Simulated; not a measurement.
# Hg2Ce2Cs2Se6, PBE: a self-consistent calculation at fixed positions

Program: an electronic-structure code (development build), plane waves with its own PAW datasets. The cell is a slab in vacuum. It was generated, and needn't be a real material.

## Input

Lengths are in Å, energies in eV and positions fractional. Keys for the starting density, mixing and convergence are left out.

```yaml
crystal:
  lattice:
    - [7.955591, 0.0, 0.0]
    - [-1.026498, 4.189563, 0.0]
    - [0.0, 0.0, 25.57410696]
  atoms:
    - { symbol: Hg, position: [0.950088, 0.527233, 0.45741062] }
    - { symbol: Hg, position: [0.159242, 0.605186, 0.66763258] }
    - { symbol: Ce, position: [0.047319, 0.061745, 0.56492827] }
    - { symbol: Ce, position: [0.027462, 0.008054, 0.35037593] }
    - { symbol: Cs, position: [0.52041, 0.776725, 0.44984043] }
    - { symbol: Cs, position: [0.578971, 0.322153, 0.66362937] }
    - { symbol: Se, position: [0.793615, 0.413401, 0.53363483] }
    - { symbol: Se, position: [0.2525, 0.648518, 0.33236742] }
    - { symbol: Se, position: [0.304139, 0.672021, 0.56894855] }
    - { symbol: Se, position: [0.756913, 0.399705, 0.36804763] }
    - { symbol: Se, position: [0.155613, 0.116344, 0.44685063] }
    - { symbol: Se, position: [0.932582, 0.039181, 0.65929008] }
kpoints:
  mp_grid: { grid: [3, 4, 1], shift: [0.5, 0.0, 0.0] }
magnetization:
  spin_polarized: false
scf:
  occupations: { method: methfessel_paxton, width: 0.1301 }
  lower_state_search: "off"
hamiltonian:
  pseudopotentials: { kind: paw }
  xc: pbe
efield:
  axis: 3
  dipole_correction: true
  amplitude: -0.007
basis:
  ecutwfc: 420
```

## Result

- Free energy: -84945.4266 eV per cell, -7078.7855 eV per atom (its zero depends on the PAW datasets)
- Energy extrapolated to zero smearing: -84945.4379 eV per cell
- Valence electrons: 178
- k-points at the start of the run: 7
- Spin: not polarised

Electrons near each atom are the smooth valence density's integral over a sphere (radii in Å: Hg 1.40, Ce 1.40, Cs 1.40, Se 1.40). The spheres may overlap, only waves up to 11 Å⁻¹ are summed, and the values aren't ionic charges.

| Atom | Electrons |
|---|---|
| Hg 1 | 18.79 |
| Hg 2 | 18.58 |
| Ce 3 | 9.38 |
| Ce 4 | 9.37 |
| Cs 5 | 6.71 |
| Cs 6 | 6.69 |
| Se 7 | 15.23 |
| Se 8 | 15.02 |
| Se 9 | 15.03 |
| Se 10 | 14.97 |
| Se 11 | 15.14 |
| Se 12 | 15.13 |

Long-wave Fourier components of the smooth valence density, as its integral over the cell times exp(-iG·r), in electrons:

| h k l | d, Å | Re | Im |
|---|---|---|---|
| 0 0 1 | 25.574 | -132 | 4.61 |
| 0 0 2 | 12.787 | 34.7 | -0.58 |
| 0 0 3 | 8.525 | 33.1 | -9.07 |
| 1 0 0 | 7.727 | 54.8 | -16.3 |
| 1 0 1 | 7.397 | -37.2 | 11.8 |
| 1 0 -1 | 7.397 | -44.7 | 3.52 |
| 1 0 2 | 6.613 | 4.09 | 7.87 |
| 1 0 -2 | 6.613 | 19.3 | 9.11 |
| 0 0 4 | 6.394 | -30.3 | 13.1 |
| 1 0 3 | 5.725 | 17.5 | -24.5 |
| 1 0 -3 | 5.725 | -0.51 | -4.84 |
| 0 0 5 | 5.115 | -12.7 | -5.96 |
| 1 0 4 | 4.926 | -10.4 | 25.2 |
| 1 0 -4 | 4.926 | -2.16 | -12.1 |

This state isn't known to be the ground state.
